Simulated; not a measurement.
# CoMn, PBE: a self-consistent calculation at fixed positions

Program: an electronic-structure code (development build), plane waves with its own PAW datasets. The cell is a known structure type with other elements put in, at an estimated volume. It was generated, and needn't be a real material.

## Input

Lengths are in Å, energies in eV and positions fractional. Keys for the starting density, mixing and convergence are left out.

```yaml
crystal:
  lattice:
    - [2.96035173, 0.0, 0.0]
    - [0.0, 2.96035173, 0.0]
    - [0.0, 0.0, 2.96035173]
  atoms:
    - { symbol: Co, position: [0.0, 0.0, 0.0], spin: 1.96, spin_axis: [0.71481, 0.56433, 0.41301] }
    - { symbol: Mn, position: [0.5, 0.5, 0.5], spin: 2.94, spin_axis: [0.15379, -0.42958, -0.88984] }
kpoints:
  mp_grid: { grid: [6, 6, 6], shift: [0.0, 0.0, 0.0] }
magnetization:
  noncollinear: true
  spin_orbit: false
scf:
  occupations: { method: fermi_dirac, width: 0.049 }
hamiltonian:
  pseudopotentials: { kind: paw }
  xc: pbe
basis:
  ecutwfc: 420
```

## Result

The moments were held by a constraint that the input above leaves out: spin_locking {"lock_directions": true}.

- Free energy: -9024.5430 eV per cell, -4512.2715 eV per atom (its zero depends on the PAW datasets)
- Energy extrapolated to zero smearing: -9024.5272 eV per cell
- Valence electrons: 32
- k-points at the start of the run: 20
- Spin: spinor wavefunctions
- Total spin moment of the cell: about (0.6, -1.5, -3.1) μB

Electrons near each atom are the smooth valence density's integral over a sphere (radii in Å: Co 1.39, Mn 1.40). The spheres may overlap, only waves up to 11 Å⁻¹ are summed, and the values aren't ionic charges. The spin moments are the program's own, under a smooth weight round each atom that overlaps its neighbours', so an atom can show some of a neighbour's spin and they needn't add up to the total.

| Atom | Electrons | Spin moment (x, y, z), μB |
|---|---|---|
| Co 1 | 16.75 | 0.01, -0.04, -0.08 |
| Mn 2 | 14.60 | 0.50, -1.39, -2.88 |

Long-wave Fourier components of the smooth valence density, as its integral over the cell times exp(-iG·r), in electrons:

| h k l | d, Å | Re | Im |
|---|---|---|---|
| 0 0 1 | 2.960 | 2.24 | 0.00 |
| 0 1 0 | 2.960 | 2.24 | 0.00 |
| 1 0 0 | 2.960 | 2.24 | 0.00 |
| 0 1 1 | 2.093 | 17.7 | 0.00 |
| 0 1 -1 | 2.093 | 17.7 | 0.00 |
| 1 0 1 | 2.093 | 17.7 | 0.00 |
| 1 0 -1 | 2.093 | 17.7 | 0.00 |
| 1 1 0 | 2.093 | 17.7 | 0.00 |
| 1 -1 0 | 2.093 | 17.7 | 0.00 |
| 1 1 1 | 1.709 | 1.92 | 0.00 |
| 1 1 -1 | 1.709 | 1.92 | 0.00 |
| 1 -1 1 | 1.709 | 1.92 | 0.00 |
| 1 -1 -1 | 1.709 | 1.92 | 0.00 |
| 0 0 2 | 1.480 | 12.1 | 0.00 |
